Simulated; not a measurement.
# Ca2Ru2, BLYP: a self-consistent calculation at fixed positions

Program: an electronic-structure code (development build), plane waves with its own PAW datasets. The cell is a known structure type with other elements put in, at an estimated volume. It was generated, and needn't be a real material.

## Input

Lengths are in Å, energies in eV and positions fractional. Keys for the starting density, mixing and convergence are left out.

```yaml
crystal:
  lattice:
    - [1.74907611, 3.02948552, 0.0]
    - [-1.74907611, 3.02948552, 0.0]
    - [0.0, 0.0, 5.61835842]
  atoms:
    - { symbol: Ca, position: [0.3333, 0.3334, 0.25] }
    - { symbol: Ca, position: [0.6666, 0.6667, 0.75] }
    - { symbol: Ru, position: [0.0, 0.0, 0.0] }
    - { symbol: Ru, position: [0.0, 0.0, 0.5] }
kpoints:
  mp_grid: { grid: [6, 6, 3], shift: [0.0, 0.0, 0.0] }
magnetization:
  spin_polarized: false
scf:
  occupations: { method: fermi_dirac, width: 0.142 }
  lower_state_search: "off"
hamiltonian:
  pseudopotentials: { kind: paw }
  xc: blyp
basis:
  ecutwfc: 420
```

## Result

- Free energy: -15422.8468 eV per cell, -3855.7117 eV per atom (its zero depends on the PAW datasets)
- Energy extrapolated to zero smearing: -15422.6954 eV per cell
- Valence electrons: 52
- k-points at the start of the run: 26
- Spin: not polarised

Electrons near each atom are the smooth valence density's integral over a sphere (radii in Å: Ca 1.40, Ru 1.40). The spheres may overlap, only waves up to 11 Å⁻¹ are summed, and the values aren't ionic charges.

| Atom | Electrons |
|---|---|
| Ca 1 | 9.62 |
| Ca 2 | 9.62 |
| Ru 3 | 15.62 |
| Ru 4 | 15.62 |

Long-wave Fourier components of the smooth valence density, as its integral over the cell times exp(-iG·r), in electrons:

| h k l | d, Å | Re | Im |
|---|---|---|---|
| 0 1 0 | 3.030 | 14.0 | 0.00 |
| 1 0 0 | 3.030 | 14.0 | 0.00 |
| 1 1 0 | 3.030 | 14.0 | 0.00 |
| 0 0 2 | 2.809 | 7.62 | 0.00 |
| 0 1 1 | 2.667 | -8.92 | 0.00 |
| 0 1 -1 | 2.667 | 8.92 | 0.00 |
| 1 0 1 | 2.667 | -8.92 | 0.00 |
| 1 0 -1 | 2.667 | 8.92 | 0.00 |
| 1 1 1 | 2.667 | 8.92 | 0.00 |
| 1 1 -1 | 2.667 | -8.92 | 0.00 |
| 0 1 2 | 2.060 | 16.1 | 0.00 |
| 0 1 -2 | 2.060 | 16.1 | 0.00 |
| 1 0 2 | 2.060 | 16.1 | 0.00 |
| 1 0 -2 | 2.060 | 16.1 | 0.00 |

This state isn't known to be the ground state.
